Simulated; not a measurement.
# Sb2Cl6, r2SCAN: a self-consistent calculation at fixed positions

Program: an electronic-structure code (development build), plane waves with its own PAW datasets. The cell is a known structure type with other elements put in, then strained and with its atoms displaced. It was generated, and needn't be a real material.

## Input

Lengths are in Å, energies in eV and positions fractional. Keys for the starting density, mixing and convergence are left out.

```yaml
crystal:
  lattice:
    - [0.029277, -3.894891, 5.314947]
    - [2.980765, -2.25087, -5.297677]
    - [3.780285, 2.056223, 5.2037]
  atoms:
    - { symbol: Sb, position: [0.981877, 0.991031, 0.992293] }
    - { symbol: Sb, position: [0.481836, 0.50042, 0.51298] }
    - { symbol: Cl, position: [0.373228, 0.901089, 0.78538] }
    - { symbol: Cl, position: [0.094755, 0.252351, 0.801631] }
    - { symbol: Cl, position: [0.707969, 0.563545, 0.762784] }
    - { symbol: Cl, position: [0.600078, 0.095752, 0.253323] }
    - { symbol: Cl, position: [0.931948, 0.770575, 0.264587] }
    - { symbol: Cl, position: [0.248173, 0.393927, 0.254322] }
kpoints:
  mp_grid: { grid: [3, 4, 3], shift: [0.5, 0.0, 0.0] }
magnetization:
  spin_polarized: false
scf:
  occupations: { method: fermi_dirac, width: 0.1408 }
  lower_state_search: "off"
hamiltonian:
  pseudopotentials: { kind: paw }
  xc: r2scan
basis:
  ecutwfc: 500
```

## Result

- Free energy: -19505.7641 eV per cell, -2438.2205 eV per atom (its zero depends on the PAW datasets)
- Energy extrapolated to zero smearing: -19505.7621 eV per cell
- Valence electrons: 72
- k-points at the start of the run: 19
- Spin: not polarised

Electrons near each atom are the smooth valence density's integral over a sphere (radii in Å: Sb 1.40, Cl 1.28). The spheres may overlap, only waves up to 11 Å⁻¹ are summed, and the values aren't ionic charges.

| Atom | Electrons |
|---|---|
| Sb 1 | 13.00 |
| Sb 2 | 12.83 |
| Cl 3 | 6.27 |
| Cl 4 | 6.33 |
| Cl 5 | 6.25 |
| Cl 6 | 6.26 |
| Cl 7 | 6.18 |
| Cl 8 | 6.25 |

Long-wave Fourier components of the smooth valence density, as the integral over the cell of the density times exp(-iG·r), in electrons:

| h k l | d, Å | Re | Im |
|---|---|---|---|
| 0 0 1 | 5.674 | 2.80 | 1.05 |
| 1 0 0 | 5.624 | -0.07 | -1.72 |
| 0 1 0 | 5.423 | 0.26 | -0.47 |
| 1 -1 1 | 5.277 | 0.51 | 2.25 |
| 0 1 -1 | 4.851 | 24.6 | 1.48 |
| 1 0 1 | 4.744 | 24.2 | -0.77 |
| 1 -1 0 | 4.680 | 24.3 | 1.10 |
| 1 0 -1 | 3.515 | 18.2 | 2.50 |
| 1 1 0 | 3.418 | 10.4 | 2.24 |
| 0 1 1 | 3.378 | 18.5 | -1.90 |
| 1 -1 2 | 3.365 | 16.8 | 2.63 |
| 2 -1 1 | 3.287 | 5.08 | 3.57 |
| 1 -2 1 | 3.238 | 5.91 | 2.36 |
| 1 1 -1 | 2.984 | -19.4 | -4.51 |

This state isn't known to be the ground state.
